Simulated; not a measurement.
# O4ClBi2Tb, a composed functional: a self-consistent calculation at fixed positions

Program: an electronic-structure code (development build), plane waves with its own PAW datasets. The cell is a known structure type with other elements put in, at an estimated volume. It was generated, and needn't be a real material.

## Input

Lengths are in Å, energies in eV and positions fractional. Keys for the starting density, mixing and convergence are left out.

```yaml
crystal:
  lattice:
    - [3.857507, 0.0, 0.0]
    - [0.0, 3.857507, 0.0]
    - [0.0, 0.0, 8.897859]
  atoms:
    - { symbol: O, position: [0.5, 0.0, 0.842] }
    - { symbol: O, position: [0.0, 0.5, 0.842] }
    - { symbol: O, position: [0.5, 0.0, 0.158] }
    - { symbol: O, position: [0.0, 0.5, 0.158] }
    - { symbol: Cl, position: [0.0, 0.0, 0.5] }
    - { symbol: Bi, position: [0.5, 0.5, 0.7187] }
    - { symbol: Bi, position: [0.5, 0.5, 0.2813] }
    - { symbol: Tb, position: [0.0, 0.0, 0.0] }
kpoints:
  mp_grid: { grid: [5, 5, 2], shift: [0.0, 0.0, 0.0] }
magnetization:
  spin_polarized: false
scf:
  occupations: { method: fermi_dirac }
  lower_state_search: standard
hamiltonian:
  pseudopotentials: { kind: paw }
  xc: { exchange: r2scan, correlation: pbe }
basis:
  ecutwfc: 500
```

## Result

- Free energy: -38134.1886 eV per cell, -4766.7736 eV per atom (its zero depends on the PAW datasets)
- Energy extrapolated to zero smearing: -38134.1886 eV per cell
- Valence electrons: 80
- k-points at the start of the run: 26 (the crystal's symmetry wasn't imposed)
- Spin: not polarised

Electrons near each atom are the smooth valence density's integral over a sphere (radii in Å: O 0.95, Cl 1.28, Bi 1.40, Tb 1.40). The spheres may overlap, only waves up to 11 Å⁻¹ are summed, and the values aren't ionic charges.

| Atom | Electrons |
|---|---|
| O 1 | 5.76 |
| O 2 | 5.76 |
| O 3 | 5.76 |
| O 4 | 5.76 |
| Cl 5 | 6.23 |
| Bi 6 | 12.70 |
| Bi 7 | 12.70 |
| Tb 8 | 16.77 |

Long-wave Fourier components of the smooth valence density, as its integral over the cell times exp(-iG·r), in electrons:

| h k l | d, Å | Re | Im |
|---|---|---|---|
| 0 0 1 | 8.898 | 18.5 | 0.00 |
| 0 0 2 | 4.449 | -8.58 | 0.00 |
| 0 1 0 | 3.857 | -1.05 | 0.00 |
| 1 0 0 | 3.857 | -1.05 | 0.00 |
| 0 1 1 | 3.539 | 12.3 | 0.00 |
| 0 1 -1 | 3.539 | 12.3 | 0.00 |
| 1 0 1 | 3.539 | 12.3 | 0.00 |
| 1 0 -1 | 3.539 | 12.3 | 0.00 |
| 0 0 3 | 2.966 | -1.21 | 0.00 |
| 0 1 2 | 2.914 | 28.7 | 0.00 |
| 0 1 -2 | 2.914 | 28.7 | 0.00 |
| 1 0 2 | 2.914 | 28.7 | 0.00 |
| 1 0 -2 | 2.914 | 28.7 | 0.00 |
| 1 1 0 | 2.728 | 10.8 | 0.00 |

This state isn't known to be the ground state.
